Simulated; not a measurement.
# Cd2Cu2N8, a composed functional: a self-consistent calculation at fixed positions

Program: an electronic-structure code (development build), plane waves with its own PAW datasets. The cell is a known structure type with other elements put in, at an estimated volume. It was generated, and needn't be a real material.

## Input

Lengths are in Å, energies in eV and positions fractional. Keys for the starting density, mixing and convergence are left out.

```yaml
crystal:
  lattice:
    - [0.0, 5.141226, 0.0]
    - [5.141226, 0.0, 0.0]
    - [2.570613, 2.570613, -4.979115]
  atoms:
    - { symbol: Cd, position: [0.25, 0.25, 0.5] }
    - { symbol: Cd, position: [0.75, 0.75, 0.5] }
    - { symbol: Cu, position: [0.5, 0.0, 0.0] }
    - { symbol: Cu, position: [0.0, 0.5, 0.0] }
    - { symbol: "N", position: [0.8101, 0.3101, 0.746] }
    - { symbol: "N", position: [0.3101, 0.4439, 0.746] }
    - { symbol: "N", position: [0.4439, 0.9439, 0.746] }
    - { symbol: "N", position: [0.9439, 0.8101, 0.746] }
    - { symbol: "N", position: [0.6899, 0.5561, 0.254] }
    - { symbol: "N", position: [0.1899, 0.6899, 0.254] }
    - { symbol: "N", position: [0.0561, 0.1899, 0.254] }
    - { symbol: "N", position: [0.5561, 0.0561, 0.254] }
kpoints:
  mp_grid: { grid: [4, 4, 4], shift: [0.0, 0.0, 0.5] }
magnetization:
  spin_polarized: false
scf:
  occupations: { method: cold, width: 0.0777 }
  lower_state_search: "off"
hamiltonian:
  pseudopotentials: { kind: paw }
  xc:
    exchange: { pbe: { weight: 1.0, kappa: 0.743, mu: 0.2231 } }
    correlation: lda
basis:
  ecutwfc: 420
```

## Result

- Free energy: -33031.8859 eV per cell, -2752.6572 eV per atom (its zero depends on the PAW datasets)
- Energy extrapolated to zero smearing: -33031.8883 eV per cell
- Valence electrons: 118
- k-points at the start of the run: 11
- Spin: not polarised

Electrons near each atom are the smooth valence density's integral over a sphere (radii in Å: Cd 1.40, Cu 1.40, N 1.02). The spheres may overlap, only waves up to 11 Å⁻¹ are summed, and the values aren't ionic charges.

| Atom | Electrons |
|---|---|
| Cd 1 | 19.08 |
| Cd 2 | 19.08 |
| Cu 3 | 19.87 |
| Cu 4 | 19.87 |
| N 5 | 4.57 |
| N 6 | 4.57 |
| N 7 | 4.57 |
| N 8 | 4.57 |
| N 9 | 4.57 |
| N 10 | 4.57 |
| N 11 | 4.57 |
| N 12 | 4.57 |

Long-wave Fourier components of the smooth valence density, as its integral over the cell times exp(-iG·r), in electrons:

| h k l | d, Å | Re | Im |
|---|---|---|---|
| 0 0 1 | 4.979 | -0.94 | 0.00 |
| 1 1 1 | 3.635 | -6.14 | 0.00 |
| 1 -1 0 | 3.635 | -6.14 | 0.00 |
| 1 1 0 | 2.936 | -54.9 | 0.00 |
| 1 1 2 | 2.936 | -54.9 | 0.00 |
| 1 -1 1 | 2.936 | -54.9 | 0.00 |
| 1 -1 -1 | 2.936 | -54.9 | 0.00 |
| 0 2 1 | 2.571 | 35.3 | 0.00 |
| 2 0 1 | 2.571 | 35.3 | 0.00 |
| 0 0 2 | 2.490 | 27.5 | 0.00 |
| 0 2 0 | 2.284 | 3.77 | 0.00 |
| 0 2 2 | 2.284 | 3.77 | 0.00 |
| 2 0 0 | 2.284 | 3.77 | 0.00 |
| 2 0 2 | 2.284 | 3.77 | 0.00 |

This state isn't known to be the ground state.
